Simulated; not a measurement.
# Ga4C6, PBE: a self-consistent calculation at fixed positions

Program: an electronic-structure code (development build), plane waves with its own PAW datasets. The cell is a known structure type with other elements put in, then strained and with its atoms displaced. It was generated, and needn't be a real material.

## Input

Lengths are in Å, energies in eV and positions fractional. Keys for the starting density, mixing and convergence are left out.

```yaml
crystal:
  lattice:
    - [0.033757, 2.94376, -0.026587]
    - [6.081281, -1.404002, -0.033226]
    - [1.426869, 0.06469, -5.667974]
  atoms:
    - { symbol: Ga, position: [0.129522, 0.206294, 0.199992] }
    - { symbol: Ga, position: [0.945433, 0.805454, 0.783904] }
    - { symbol: Ga, position: [0.657471, 0.329788, 0.670166] }
    - { symbol: Ga, position: [0.37062, 0.659164, 0.323432] }
    - { symbol: C, position: [0.204215, 0.322139, 0.880687] }
    - { symbol: C, position: [0.770444, 0.707484, 0.09172] }
    - { symbol: C, position: [0.184426, 0.324777, 0.452341] }
    - { symbol: C, position: [0.798348, 0.663358, 0.574329] }
    - { symbol: C, position: [0.5702, 0.994227, 0.760506] }
    - { symbol: C, position: [0.491942, 0.994104, 0.220234] }
kpoints:
  mp_grid: { grid: [6, 3, 3], shift: [0.0, 0.0, 0.5] }
magnetization:
  spin_polarized: false
scf:
  occupations: { method: fermi_dirac }
  lower_state_search: "off"
hamiltonian:
  pseudopotentials: { kind: paw }
  xc: pbe
basis:
  ecutwfc: 420
```

## Result

- Free energy: -16612.2096 eV per cell, -1661.2210 eV per atom (its zero depends on the PAW datasets)
- Energy extrapolated to zero smearing: -16612.1215 eV per cell
- Valence electrons: 76
- k-points at the start of the run: 28
- Spin: not polarised

Electrons near each atom are the smooth valence density's integral over a sphere (radii in Å: Ga 1.40, C 1.06). The spheres may overlap, only waves up to 11 Å⁻¹ are summed, and the values aren't ionic charges.

| Atom | Electrons |
|---|---|
| Ga 1 | 13.46 |
| Ga 2 | 14.01 |
| Ga 3 | 13.77 |
| Ga 4 | 13.57 |
| C 5 | 3.83 |
| C 6 | 3.89 |
| C 7 | 3.99 |
| C 8 | 3.98 |
| C 9 | 3.78 |
| C 10 | 3.64 |

Long-wave Fourier components of the smooth valence density, as its integral over the cell times exp(-iG·r), in electrons:

| h k l | d, Å | Re | Im |
|---|---|---|---|
| 0 1 0 | 5.902 | -3.61 | -0.32 |
| 0 0 1 | 5.656 | -4.80 | 1.17 |
| 0 1 1 | 4.718 | 6.98 | 0.98 |
| 0 1 -1 | 3.651 | 9.72 | -0.53 |
| 0 2 0 | 2.951 | -24.4 | 1.27 |
| 0 2 1 | 2.936 | -24.1 | -0.11 |
| 1 0 0 | 2.867 | 1.80 | -1.53 |
| 0 1 2 | 2.844 | -19.8 | -1.95 |
| 1 -1 0 | 2.844 | 9.73 | -0.28 |
| 0 0 2 | 2.828 | -25.1 | -2.74 |
| 1 0 1 | 2.642 | -13.2 | 2.21 |
| 1 -1 -1 | 2.586 | -16.7 | 3.07 |
| 1 -1 1 | 2.497 | 27.9 | -3.06 |
| 1 0 -1 | 2.481 | 26.4 | -5.24 |

This state isn't known to be the ground state.
